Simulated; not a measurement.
# TbO2, r2SCAN: a self-consistent calculation at fixed positions

Program: an electronic-structure code (development build), plane waves with its own PAW datasets. The cell is a known structure type with other elements put in, at an estimated volume. It was generated, and needn't be a real material.

## Input

Lengths are in Å, energies in eV and positions fractional. Keys for the starting density, mixing and convergence are left out.

```yaml
crystal:
  lattice:
    - [0.0, 2.58082113, 2.58082113]
    - [2.58082113, 0.0, 2.58082113]
    - [2.58082113, 2.58082113, 0.0]
  atoms:
    - { symbol: Tb, position: [0.0, 0.0, 0.0], spin: 7.0 }
    - { symbol: O, position: [0.25, 0.25, 0.25] }
    - { symbol: O, position: [0.75, 0.75, 0.75] }
kpoints:
  mp_grid: { grid: [6, 6, 6], shift: [0.0, 0.0, 0.0] }
magnetization:
  spin_polarized: true
scf:
  occupations: { method: fermi_dirac }
hamiltonian:
  pseudopotentials: { kind: paw }
  xc: r2scan
basis:
  ecutwfc: 500
```

## Result

- Free energy: -11098.9425 eV per cell, -3699.6475 eV per atom (its zero depends on the PAW datasets)
- Energy extrapolated to zero smearing: -11098.9408 eV per cell
- Valence electrons: 31
- k-points at the start of the run: 16
- Spin: collinear
- Total spin moment of the cell: about 7.0 μB

Electrons near each atom are the smooth valence density's integral over a sphere (radii in Å: Tb 1.40, O 0.95). The spheres may overlap, only waves up to 11 Å⁻¹ are summed, and the values aren't ionic charges. The spin moments are the program's own, from other spheres that don't overlap.

| Atom | Electrons | Spin moment, μB |
|---|---|---|
| Tb 1 | 16.95 | 6.42 |
| O 2 | 5.80 | 0.25 |
| O 3 | 5.80 | 0.25 |

Long-wave Fourier components of the smooth valence density, as its integral over the cell times exp(-iG·r), in electrons:

| h k l | d, Å | Re | Im |
|---|---|---|---|
| 0 0 1 | 2.980 | 11.3 | 0.00 |
| 0 1 0 | 2.980 | 11.3 | 0.00 |
| 1 0 0 | 2.980 | 11.3 | 0.00 |
| 1 1 1 | 2.980 | 11.3 | 0.00 |
| 0 1 1 | 2.581 | 1.80 | 0.00 |
| 1 0 1 | 2.581 | 1.80 | 0.00 |
| 1 1 0 | 2.581 | 1.80 | 0.00 |
| 0 1 -1 | 1.825 | 11.8 | 0.00 |
| 1 0 -1 | 1.825 | 11.8 | 0.00 |
| 1 1 2 | 1.825 | 11.8 | 0.00 |
| 1 2 1 | 1.825 | 11.8 | 0.00 |
| 1 -1 0 | 1.825 | 11.8 | 0.00 |
| 2 1 1 | 1.825 | 11.8 | 0.00 |
| 0 1 2 | 1.556 | 4.84 | 0.00 |

This state isn't known to be the ground state. An open f shell has many self-consistent states, and a run often ends in a higher one.
